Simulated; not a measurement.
# SrPdSn3, a composed functional: a self-consistent calculation at fixed positions

Program: an electronic-structure code (development build), plane waves with its own PAW datasets. The cell matches entry 1523463 of the Crystallography Open Database, at 1.026 times its volume per atom.

## Input

Lengths are in Å, energies in eV and positions fractional. Keys for the starting density, mixing and convergence are left out.

```yaml
crystal:
  lattice:
    - [-2.4155994, 2.4155994, 5.66329463]
    - [2.4155994, -2.4155994, 5.66329463]
    - [2.4155994, 2.4155994, -5.66329463]
  atoms:
    - { symbol: Sr, position: [0.0, 0.0, 0.0] }
    - { symbol: Pd, position: [0.642, 0.642, 0.0], spin: 1.0 }
    - { symbol: Sn, position: [0.745, 0.245, 0.5] }
    - { symbol: Sn, position: [0.245, 0.745, 0.5] }
    - { symbol: Sn, position: [0.409, 0.409, 0.0] }
kpoints:
  mp_grid: { grid: [2, 2, 3], shift: [0, 0, 0] }
magnetization:
  spin_polarized: true
scf:
  occupations: { method: fermi_dirac, width: 0.0888 }
hamiltonian:
  pseudopotentials: { kind: paw }
  xc: { exchange: pbesol, correlation: pbesol, exx: { coeff: 0.11 } }
basis:
  ecutwfc: 420
```

## Result

The hybrid ran on the mesh above. Its free energy and density were then corrected to a 4×4×5 mesh, by adding the change that a PBEsol run showed between the two meshes.

- Free energy: -28300.0485 eV per cell, -5660.0097 eV per atom (its zero depends on the PAW datasets)
- Valence electrons: 70
- k-points at the start of the run: 6
- Spin: collinear
- Total spin moment of the cell: about -0.1 μB

Electrons near each atom are the smooth valence density's integral over a sphere (radii in Å: Sr 1.40, Pd 1.40, Sn 1.40). The spheres may overlap, only waves up to 11 Å⁻¹ are summed, and the values aren't ionic charges. The spin moments are the program's own, from other spheres that don't overlap.

| Atom | Electrons | Spin moment, μB |
|---|---|---|
| Sr 1 | 7.97 | 0.00 |
| Pd 2 | 17.43 | -0.02 |
| Sn 3 | 12.27 | -0.01 |
| Sn 4 | 12.27 | -0.01 |
| Sn 5 | 12.30 | -0.01 |

Long-wave Fourier components of the smooth valence density, as its integral over the cell times exp(-iG·r), in electrons:

| h k l | d, Å | Re | Im |
|---|---|---|---|
| 1 1 -1 | 5.663 | -14.3 | -6.30 |
| 0 1 0 | 4.444 | -11.6 | 5.69 |
| 0 1 -1 | 4.444 | -11.6 | 5.69 |
| 1 0 0 | 4.444 | -11.6 | 5.69 |
| 1 0 -1 | 4.444 | -11.6 | 5.69 |
| 0 0 1 | 3.416 | 8.99 | 0.00 |
| 1 -1 0 | 3.416 | 8.94 | 0.00 |
| 1 2 -1 | 2.975 | 16.1 | -2.82 |
| 1 2 -2 | 2.975 | 16.1 | -2.82 |
| 2 1 -2 | 2.975 | 16.1 | -2.82 |
| 2 1 -1 | 2.975 | 16.1 | -2.82 |
| 0 2 -1 | 2.925 | 21.2 | -2.91 |
| 1 1 0 | 2.925 | 21.2 | -2.91 |
| 1 1 -2 | 2.925 | 21.2 | -2.91 |

This state isn't known to be the ground state.
